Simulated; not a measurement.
# BaNiY2O5, r2SCAN: a self-consistent calculation at fixed positions

Program: an electronic-structure code (development build), plane waves with its own PAW datasets. The cell is disordered. It was generated, and needn't be a real material.

## Input

Lengths are in Å, energies in eV and positions fractional. Keys for the starting density, mixing and convergence are left out.

```yaml
crystal:
  lattice:
    - [5.616857, 0.894655, 0.550779]
    - [0.51615, 5.727564, 0.493812]
    - [-0.51037, 0.108636, 4.209264]
  atoms:
    - { symbol: Ba, position: [0.41822, 0.199357, 0.563129] }
    - { symbol: Ni, position: [0.908266, 0.441264, 0.553417] }
    - { symbol: "Y", position: [0.156819, 0.887152, 0.134011] }
    - { symbol: "Y", position: [0.702153, 0.712723, 0.014358] }
    - { symbol: O, position: [0.980963, 0.306244, 0.003915] }
    - { symbol: O, position: [0.949196, 0.948583, 0.618989] }
    - { symbol: O, position: [0.440557, 0.653442, 0.544994] }
    - { symbol: O, position: [0.161057, 0.470805, 0.105293] }
    - { symbol: O, position: [0.380615, 0.539576, 0.903515] }
kpoints:
  mp_grid: { grid: [3, 3, 4], shift: [0.0, 0.5, 0.0] }
magnetization:
  spin_polarized: false
scf:
  occupations: { method: gaussian, width: 0.1692 }
  lower_state_search: "off"
hamiltonian:
  pseudopotentials: { kind: paw }
  xc: r2scan
basis:
  ecutwfc: 500
```

## Result

- Free energy: -22367.7103 eV per cell, -2485.3011 eV per atom (its zero depends on the PAW datasets)
- Energy extrapolated to zero smearing: -22367.6649 eV per cell
- Valence electrons: 80
- k-points at the start of the run: 19
- Spin: not polarised

Electrons near each atom are the smooth valence density's integral over a sphere (radii in Å: Ba 1.40, Ni 1.38, Y 1.40, O 0.95). The spheres may overlap, only waves up to 11 Å⁻¹ are summed, and the values aren't ionic charges.

| Atom | Electrons |
|---|---|
| Ba 1 | 7.46 |
| Ni 2 | 17.50 |
| Y 3 | 8.98 |
| Y 4 | 8.95 |
| O 5 | 5.61 |
| O 6 | 5.56 |
| O 7 | 5.59 |
| O 8 | 5.63 |
| O 9 | 5.65 |

Long-wave Fourier components of the smooth valence density, as its integral over the cell times exp(-iG·r), in electrons:

| h k l | d, Å | Re | Im |
|---|---|---|---|
| 0 1 0 | 5.554 | -19.2 | 2.70 |
| 1 0 0 | 5.525 | 14.4 | -1.45 |
| 1 1 0 | 4.537 | -4.22 | -13.2 |
| 0 0 1 | 4.216 | -3.37 | 5.95 |
| 0 1 1 | 3.547 | 6.87 | 3.65 |
| 1 -1 0 | 3.497 | -3.43 | 4.37 |
| 1 0 -1 | 3.427 | 3.27 | -6.56 |
| 1 0 1 | 3.281 | -9.21 | -9.02 |
| 0 1 -1 | 3.196 | 0.43 | 11.5 |
| 1 1 1 | 3.170 | 3.34 | 5.25 |
| 1 1 -1 | 3.013 | 1.54 | 4.47 |
| 1 -1 -1 | 2.829 | 12.9 | 6.51 |
| 1 2 0 | 2.782 | 10.5 | 20.4 |
| 0 2 0 | 2.777 | 10.1 | 10.5 |

This state isn't known to be the ground state.
